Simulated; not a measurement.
# Rb2PtCl6, a composed functional: a self-consistent calculation at fixed positions

Program: an electronic-structure code (development build), plane waves with its own PAW datasets. The cell is strained, with displaced atoms. It was generated, and needn't be a real material.

## Input

Lengths are in Å, energies in eV and positions fractional. Keys for the starting density, mixing and convergence are left out.

```yaml
crystal:
  lattice:
    - [-0.000328, 5.046438, 5.062583]
    - [5.078337, -0.019659, 5.081914]
    - [5.060103, 5.047535, -0.001425]
  atoms:
    - { symbol: Rb, position: [0.250643, 0.236433, 0.241763] }
    - { symbol: Rb, position: [0.762026, 0.751424, 0.743138] }
    - { symbol: Pt, position: [0.015368, 0.99107, 6.5e-05] }
    - { symbol: Cl, position: [0.752707, 0.232531, 0.225699] }
    - { symbol: Cl, position: [0.234046, 0.74567, 0.259498] }
    - { symbol: Cl, position: [0.244001, 0.76821, 0.751362] }
    - { symbol: Cl, position: [0.769487, 0.242559, 0.753436] }
    - { symbol: Cl, position: [0.233961, 0.236458, 0.76623] }
    - { symbol: Cl, position: [0.735791, 0.77608, 0.237813] }
kpoints:
  mp_grid: { grid: [2, 2, 2], shift: [0, 0, 0] }
magnetization:
  spin_polarized: false
scf:
  occupations: { method: gaussian, width: 0.2871 }
hamiltonian:
  pseudopotentials: { kind: paw }
  xc: { exchange: pbe, correlation: pbe, exx: { coeff: 0.134 } }
basis:
  ecutwfc: 420
```

## Result

The hybrid ran on the mesh above. Its free energy and density were then corrected to a 3×3×3 mesh, by adding the change that a PBE run showed between the two meshes.

- Free energy: -25550.5182 eV per cell, -2838.9465 eV per atom (its zero depends on the PAW datasets)
- Valence electrons: 78
- k-points at the start of the run: 8
- Spin: not polarised

Electrons near each atom are the smooth valence density's integral over a sphere (radii in Å: Rb 1.40, Pt 1.40, Cl 1.28). The spheres may overlap, only waves up to 11 Å⁻¹ are summed, and the values aren't ionic charges.

| Atom | Electrons |
|---|---|
| Rb 1 | 7.44 |
| Rb 2 | 7.44 |
| Pt 3 | 16.83 |
| Cl 4 | 6.20 |
| Cl 5 | 6.17 |
| Cl 6 | 6.20 |
| Cl 7 | 6.15 |
| Cl 8 | 6.20 |
| Cl 9 | 6.15 |

Long-wave Fourier components of the smooth valence density, as its integral over the cell times exp(-iG·r), in electrons:

| h k l | d, Å | Re | Im |
|---|---|---|---|
| 0 1 0 | 5.872 | 19.0 | 0.84 |
| 0 0 1 | 5.844 | 17.2 | 0.05 |
| 1 0 0 | 5.842 | 17.5 | -1.45 |
| 1 1 1 | 5.842 | 17.5 | -0.47 |
| 1 1 0 | 5.073 | 12.6 | -0.82 |
| 0 1 1 | 5.069 | 12.8 | -1.67 |
| 1 0 1 | 5.057 | 12.5 | 0.85 |
| 1 2 1 | 3.592 | 13.9 | 0.54 |
| 0 1 -1 | 3.589 | 13.8 | -0.48 |
| 1 -1 0 | 3.587 | 13.4 | -1.23 |
| 1 0 -1 | 3.579 | 13.5 | -2.23 |
| 2 1 1 | 3.574 | 13.5 | -1.86 |
| 1 1 2 | 3.574 | 13.8 | -0.11 |
| 1 2 0 | 3.065 | 8.70 | 0.10 |

This state isn't known to be the ground state.
